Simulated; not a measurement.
# Na3F6PH4Pt, r2SCAN: a self-consistent calculation at fixed positions

Program: an electronic-structure code (development build), plane waves with its own PAW datasets. The cell is a stack of two films. It was generated, and needn't be a real material.

## Input

Lengths are in Å, energies in eV and positions fractional. Keys for the starting density, mixing and convergence are left out.

```yaml
crystal:
  lattice:
    - [5.150699, -0.075098, 0.040802]
    - [-2.527395, 4.477485, -0.084654]
    - [0.072382, -0.131639, 9.15507]
  atoms:
    - { symbol: Na, position: [0.507707, 0.1394, 0.309705] }
    - { symbol: F, position: [0.699907, 0.944529, 0.159534] }
    - { symbol: F, position: [0.130959, 0.97907, 0.150948] }
    - { symbol: F, position: [0.322272, 0.338129, 0.446595] }
    - { symbol: F, position: [0.903226, 0.361319, 0.434138] }
    - { symbol: F, position: [0.323, 0.76359, 0.44766] }
    - { symbol: F, position: [0.700094, 0.552483, 0.151881] }
    - { symbol: P, position: [0.841508, 0.806114, 0.045353] }
    - { symbol: H, position: [0.343089, 0.81783, 0.828674] }
    - { symbol: H, position: [0.904658, 0.398386, 0.848643] }
    - { symbol: H, position: [0.061311, 0.228475, 0.64898] }
    - { symbol: H, position: [0.482524, 0.638267, 0.659159] }
    - { symbol: Pt, position: [0.177981, 0.517011, 0.753319] }
    - { symbol: Na, position: [0.520617, 0.173837, 0.653911] }
    - { symbol: Na, position: [0.840542, 0.821746, 0.855156] }
kpoints:
  mp_grid: { grid: [4, 4, 2], shift: [0.5, 0.0, 0.0] }
magnetization:
  spin_polarized: false
scf:
  occupations: { method: fermi_dirac }
  lower_state_search: "off"
hamiltonian:
  pseudopotentials: { kind: paw }
  xc: r2scan
basis:
  ecutwfc: 500
```

## Result

- Free energy: -22675.6529 eV per cell, -1511.7102 eV per atom (its zero depends on the PAW datasets)
- Energy extrapolated to zero smearing: -22675.4876 eV per cell
- Valence electrons: 96
- k-points at the start of the run: 16
- Spin: not polarised

Electrons near each atom are the smooth valence density's integral over a sphere (radii in Å: Na 1.40, F 0.96, P 1.39, H 0.66, Pt 1.40). The spheres may overlap, only waves up to 11 Å⁻¹ are summed, and the values aren't ionic charges.

| Atom | Electrons |
|---|---|
| Na 1 | 8.67 |
| F 2 | 6.86 |
| F 3 | 6.83 |
| F 4 | 6.54 |
| F 5 | 6.52 |
| F 6 | 6.52 |
| F 7 | 6.91 |
| P 8 | 8.71 |
| H 9 | 0.82 |
| H 10 | 0.81 |
| H 11 | 0.71 |
| H 12 | 0.70 |
| Pt 13 | 17.64 |
| Na 14 | 8.25 |
| Na 15 | 9.12 |

Long-wave Fourier components of the smooth valence density, as its integral over the cell times exp(-iG·r), in electrons:

| h k l | d, Å | Re | Im |
|---|---|---|---|
| 0 0 1 | 9.151 | -6.20 | 0.63 |
| 0 0 2 | 4.576 | -15.8 | -0.29 |
| 1 -1 0 | 4.462 | -5.69 | 1.09 |
| 1 0 0 | 4.449 | -3.10 | -3.73 |
| 0 1 0 | 4.439 | -2.90 | -0.46 |
| 1 -1 1 | 4.056 | 5.27 | -8.00 |
| 0 1 -1 | 4.040 | 12.0 | 34.5 |
| 1 0 -1 | 4.002 | 0.09 | 7.02 |
| 1 0 1 | 4.000 | 23.3 | 25.1 |
| 1 -1 -1 | 3.967 | 32.1 | 2.68 |
| 0 1 1 | 3.950 | 4.53 | 2.77 |
| 1 -1 2 | 3.240 | -1.34 | -7.54 |
| 0 1 -2 | 3.233 | 1.34 | 7.94 |
| 1 0 -2 | 3.191 | -4.12 | -3.70 |

This state isn't known to be the ground state.
